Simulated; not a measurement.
# BaTiO3, PBE: a self-consistent calculation at fixed positions

Program: an electronic-structure code (development build), plane waves with its own PAW datasets. The cell matches entry 2100860 of the Crystallography Open Database, at 0.988 times its volume per atom.

## Input

Lengths are in Å, energies in eV and positions fractional. Keys for the starting density, mixing and convergence are left out.

```yaml
crystal:
  lattice:
    - [3.98423881, 0.0, 0.0]
    - [0.0, 3.98423881, 0.0]
    - [0.0, 0.0, 4.002368]
  atoms:
    - { symbol: Ba, position: [0.0, 0.0, 0.0] }
    - { symbol: Ti, position: [0.5, 0.5, 0.5] }
    - { symbol: O, position: [0.5, 0.5, 0.0] }
    - { symbol: O, position: [0.5, 0.0, 0.5] }
    - { symbol: O, position: [0.0, 0.5, 0.5] }
kpoints:
  mp_grid: { grid: [5, 5, 5], shift: [0.5, 0.5, 0.5] }
magnetization:
  spin_polarized: false
scf:
  occupations: { method: fermi_dirac, width: 0.0618 }
  lower_state_search: "off"
hamiltonian:
  pseudopotentials: { kind: paw }
  xc: pbe
basis:
  ecutwfc: 420
```

## Result

- Free energy: -10159.5535 eV per cell, -2031.9107 eV per atom (its zero depends on the PAW datasets)
- Energy extrapolated to zero smearing: -10159.5535 eV per cell
- Valence electrons: 40
- k-points at the start of the run: 18
- Spin: not polarised

Electrons near each atom are the smooth valence density's integral over a sphere (radii in Å: Ba 1.40, Ti 1.40, O 0.95). The spheres may overlap, only waves up to 11 Å⁻¹ are summed, and the values aren't ionic charges.

| Atom | Electrons |
|---|---|
| Ba 1 | 7.46 |
| Ti 2 | 11.74 |
| O 3 | 5.71 |
| O 4 | 5.71 |
| O 5 | 5.71 |

Long-wave Fourier components of the smooth valence density, as its integral over the cell times exp(-iG·r), in electrons:

| h k l | d, Å | Re | Im |
|---|---|---|---|
| 0 0 1 | 4.002 | -8.52 | 0.00 |
| 0 1 0 | 3.984 | -8.52 | 0.00 |
| 1 0 0 | 3.984 | -8.52 | 0.00 |
| 0 1 1 | 2.824 | 5.52 | 0.00 |
| 0 1 -1 | 2.824 | 5.52 | 0.00 |
| 1 0 1 | 2.824 | 5.52 | 0.00 |
| 1 0 -1 | 2.824 | 5.52 | 0.00 |
| 1 1 0 | 2.817 | 5.50 | 0.00 |
| 1 -1 0 | 2.817 | 5.50 | 0.00 |
| 1 1 1 | 2.304 | 7.00 | 0.00 |
| 1 1 -1 | 2.304 | 7.00 | 0.00 |
| 1 -1 1 | 2.304 | 7.00 | 0.00 |
| 1 -1 -1 | 2.304 | 7.00 | 0.00 |
| 0 0 2 | 2.001 | 14.8 | 0.00 |

This state isn't known to be the ground state.
